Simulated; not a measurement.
# Lu2ClP, a composed functional: a self-consistent calculation at fixed positions

Program: an electronic-structure code (development build), plane waves with its own PAW datasets. The cell is a known structure type with other elements put in, at an estimated volume, with no exact symmetry. It was generated, and needn't be a real material.

## Input

Lengths are in Å, energies in eV and positions fractional. Keys for the starting density, mixing and convergence are left out.

```yaml
crystal:
  lattice:
    - [4.0053934, 0.04895736, -0.02207537]
    - [-1.96029853, 3.56643887, 0.09120452]
    - [-2.02644937, 1.33135674, 7.11525477]
  atoms:
    - { symbol: Lu, position: [0.228676, 0.772634, 0.685712] }
    - { symbol: Lu, position: [0.771183, 0.236058, 0.307464] }
    - { symbol: Cl, position: [0.998015, 0.998608, 0.001198] }
    - { symbol: P, position: [0.504937, 0.495, 0.494989] }
kpoints:
  mp_grid: { grid: [5, 5, 3], shift: [0.5, 0.0, 0.0] }
magnetization:
  spin_polarized: false
scf:
  occupations: { method: fermi_dirac }
  lower_state_search: "off"
hamiltonian:
  pseudopotentials: { kind: paw }
  xc: { exchange: { rpbe: 0.1, b88: 0.9 }, correlation: lda }
basis:
  ecutwfc: 420
```

## Result

- Free energy: -31576.6552 eV per cell, -7894.1638 eV per atom (its zero depends on the PAW datasets)
- Energy extrapolated to zero smearing: -31576.6245 eV per cell
- Valence electrons: 62
- k-points at the start of the run: 38
- Spin: not polarised

Electrons near each atom are the smooth valence density's integral over a sphere (radii in Å: Lu 1.40, Cl 1.28, P 1.39). The spheres may overlap, only waves up to 11 Å⁻¹ are summed, and the values aren't ionic charges.

| Atom | Electrons |
|---|---|
| Lu 1 | 22.88 |
| Lu 2 | 22.89 |
| Cl 3 | 6.23 |
| P 4 | 4.85 |

Long-wave Fourier components of the smooth valence density, as its integral over the cell times exp(-iG·r), in electrons:

| h k l | d, Å | Re | Im |
|---|---|---|---|
| 0 0 1 | 7.072 | -15.4 | -0.56 |
| 0 0 2 | 3.536 | -20.0 | -1.07 |
| 0 1 0 | 3.511 | 6.11 | -0.17 |
| 1 0 0 | 3.492 | 6.77 | 0.14 |
| 0 1 1 | 3.446 | -29.0 | 0.38 |
| 1 -1 -1 | 3.433 | 6.74 | 0.30 |
| 1 0 -1 | 3.341 | -28.8 | 0.68 |
| 1 -1 0 | 3.260 | -28.6 | -1.09 |
| 1 0 1 | 2.957 | 34.9 | 0.67 |
| 1 -1 -2 | 2.942 | 34.7 | -0.61 |
| 0 1 -1 | 2.911 | 34.7 | -1.39 |
| 0 1 2 | 2.802 | 21.7 | 0.13 |
| 1 0 -2 | 2.700 | 20.6 | -0.58 |
| 1 -1 1 | 2.641 | 20.3 | 0.97 |

This state isn't known to be the ground state.
